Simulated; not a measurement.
# In4As4Sr2, r2SCAN: a self-consistent calculation at fixed positions

Program: an electronic-structure code (development build), plane waves with its own PAW datasets. The cell is a known structure type with other elements put in, at an estimated volume. It was generated, and needn't be a real material.

## Input

Lengths are in Å, energies in eV and positions fractional. Keys for the starting density, mixing and convergence are left out.

```yaml
crystal:
  lattice:
    - [4.233511, 0.0, 0.0]
    - [-2.116756, 3.666332, 0.0]
    - [0.0, 0.0, 18.09055]
  atoms:
    - { symbol: In, position: [0.33333, 0.66667, 0.17198] }
    - { symbol: In, position: [0.66667, 0.33333, 0.67198] }
    - { symbol: In, position: [0.33333, 0.66667, 0.32802] }
    - { symbol: In, position: [0.66667, 0.33333, 0.82802] }
    - { symbol: As, position: [0.33333, 0.66667, 0.60362] }
    - { symbol: As, position: [0.66667, 0.33333, 0.10362] }
    - { symbol: As, position: [0.33333, 0.66667, 0.89638] }
    - { symbol: As, position: [0.66667, 0.33333, 0.39638] }
    - { symbol: Sr, position: [0.0, 0.0, 0.0] }
    - { symbol: Sr, position: [0.0, 0.0, 0.5] }
kpoints:
  mp_grid: { grid: [5, 5, 1], shift: [0.0, 0.0, 0.0] }
magnetization:
  spin_polarized: false
scf:
  occupations: { method: fermi_dirac, width: 0.0112 }
  lower_state_search: "off"
hamiltonian:
  pseudopotentials: { kind: paw }
  xc: r2scan
basis:
  ecutwfc: 500
```

## Result

- Free energy: -49023.6934 eV per cell, -4902.3693 eV per atom (its zero depends on the PAW datasets)
- Energy extrapolated to zero smearing: -49023.6934 eV per cell
- Valence electrons: 132
- k-points at the start of the run: 5
- Spin: not polarised

Electrons near each atom are the smooth valence density's integral over a sphere (radii in Å: In 1.40, As 1.40, Sr 1.40). The spheres may overlap, only waves up to 11 Å⁻¹ are summed, and the values aren't ionic charges.

| Atom | Electrons |
|---|---|
| In 1 | 11.42 |
| In 2 | 11.42 |
| In 3 | 11.42 |
| In 4 | 11.42 |
| As 5 | 14.19 |
| As 6 | 14.19 |
| As 7 | 14.19 |
| As 8 | 14.19 |
| Sr 9 | 8.06 |
| Sr 10 | 8.06 |

Long-wave Fourier components of the smooth valence density, as its integral over the cell times exp(-iG·r), in electrons:

| h k l | d, Å | Re | Im |
|---|---|---|---|
| 0 0 2 | 9.045 | 6.11 | 0.00 |
| 0 0 4 | 4.523 | -44.2 | 0.00 |
| 0 1 0 | 3.666 | -29.2 | 0.00 |
| 1 0 0 | 3.666 | -29.2 | 0.00 |
| 1 -1 0 | 3.666 | -29.2 | 0.00 |
| 0 1 1 | 3.593 | 2.83 | 0.00 |
| 0 1 -1 | 3.593 | -2.83 | 0.00 |
| 1 0 1 | 3.593 | -2.83 | 0.00 |
| 1 0 -1 | 3.593 | 2.83 | 0.00 |
| 1 -1 1 | 3.593 | 2.83 | 0.00 |
| 1 -1 -1 | 3.593 | -2.83 | 0.00 |
| 0 1 2 | 3.398 | 14.1 | 0.00 |
| 0 1 -2 | 3.398 | 14.1 | 0.00 |
| 1 0 2 | 3.398 | 14.1 | 0.00 |

This state isn't known to be the ground state.
